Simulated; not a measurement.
# Cu2W2Au2O2, PBE +U: a self-consistent calculation at fixed positions

Program: an electronic-structure code (development build), plane waves with its own PAW datasets. The cell is a known structure type with other elements put in, at an estimated volume. It was generated, and needn't be a real material.

## Input

Lengths are in Å, energies in eV and positions fractional. Keys for the starting density, mixing and convergence are left out.

```yaml
crystal:
  lattice:
    - [3.86148437, 0.0, 0.0]
    - [0.0, 3.86148437, 0.0]
    - [0.0, 0.0, 8.73453774]
  atoms:
    - { symbol: Cu, position: [0.75, 0.25, 0.5], spin: 1.0 }
    - { symbol: Cu, position: [0.25, 0.75, 0.5], spin: 1.0 }
    - { symbol: W, position: [0.25, 0.25, 0.3442], spin: -1.0 }
    - { symbol: W, position: [0.75, 0.75, 0.6558], spin: -1.0 }
    - { symbol: Au, position: [0.25, 0.75, 0.0] }
    - { symbol: Au, position: [0.75, 0.25, 0.0] }
    - { symbol: O, position: [0.25, 0.25, 0.9256] }
    - { symbol: O, position: [0.75, 0.75, 0.0744] }
kpoints:
  mp_grid: { grid: [5, 5, 2], shift: [0.5, 0.5, 0.0] }
magnetization:
  spin_polarized: true
scf:
  occupations: { method: cold, width: 0.0167 }
hamiltonian:
  pseudopotentials: { kind: paw }
  xc: pbe
  hubbard:
    projectors: all-electron-ortho-atomic
    sites:
      - { species: Cu, l: d, u_eff: 5.74 }
      - { species: W, l: d, u_eff: 0.83 }
basis:
  ecutwfc: 420
```

## Result

- Free energy: -61428.9046 eV per cell, -7678.6131 eV per atom (its zero depends on the PAW datasets)
- Energy extrapolated to zero smearing: -61428.9047 eV per cell
- Valence electrons: 116
- k-points at the start of the run: 26 (the crystal's symmetry wasn't imposed)
- Spin: collinear
- Total spin moment of the cell: about 0.0 μB

Electrons near each atom are the smooth valence density's integral over a sphere (radii in Å: Cu 1.40, W 1.40, Au 1.40, O 0.95). The spheres may overlap, only waves up to 11 Å⁻¹ are summed, and the values aren't ionic charges. The spin moments are the program's own, from other spheres that don't overlap.

| Atom | Electrons | Spin moment, μB |
|---|---|---|
| Cu 1 | 19.37 | 0.00 |
| Cu 2 | 19.37 | 0.00 |
| W 3 | 12.27 | -1.42 |
| W 4 | 12.27 | 1.42 |
| Au 5 | 18.36 | 0.00 |
| Au 6 | 18.36 | 0.00 |
| O 7 | 5.74 | -0.11 |
| O 8 | 5.74 | 0.11 |

Long-wave Fourier components of the smooth valence density, as its integral over the cell times exp(-iG·r), in electrons:

| h k l | d, Å | Re | Im |
|---|---|---|---|
| 0 0 1 | 8.735 | -5.10 | 0.00 |
| 0 0 2 | 4.367 | 61.5 | 0.00 |
| 0 1 1 | 3.532 | -9.67 | 0.00 |
| 0 1 -1 | 3.532 | 9.67 | 0.00 |
| 1 0 1 | 3.532 | -9.67 | 0.00 |
| 1 0 -1 | 3.532 | 9.67 | 0.00 |
| 0 0 3 | 2.912 | 9.09 | 0.00 |
| 0 1 2 | 2.893 | 19.9 | 0.00 |
| 0 1 -2 | 2.893 | -19.9 | 0.00 |
| 1 0 2 | 2.893 | 19.9 | 0.00 |
| 1 0 -2 | 2.893 | -19.9 | 0.00 |
| 1 1 0 | 2.731 | 28.0 | 0.00 |
| 1 -1 0 | 2.731 | -28.0 | 0.00 |
| 1 1 1 | 2.606 | -6.93 | 0.00 |

This state isn't known to be the ground state.
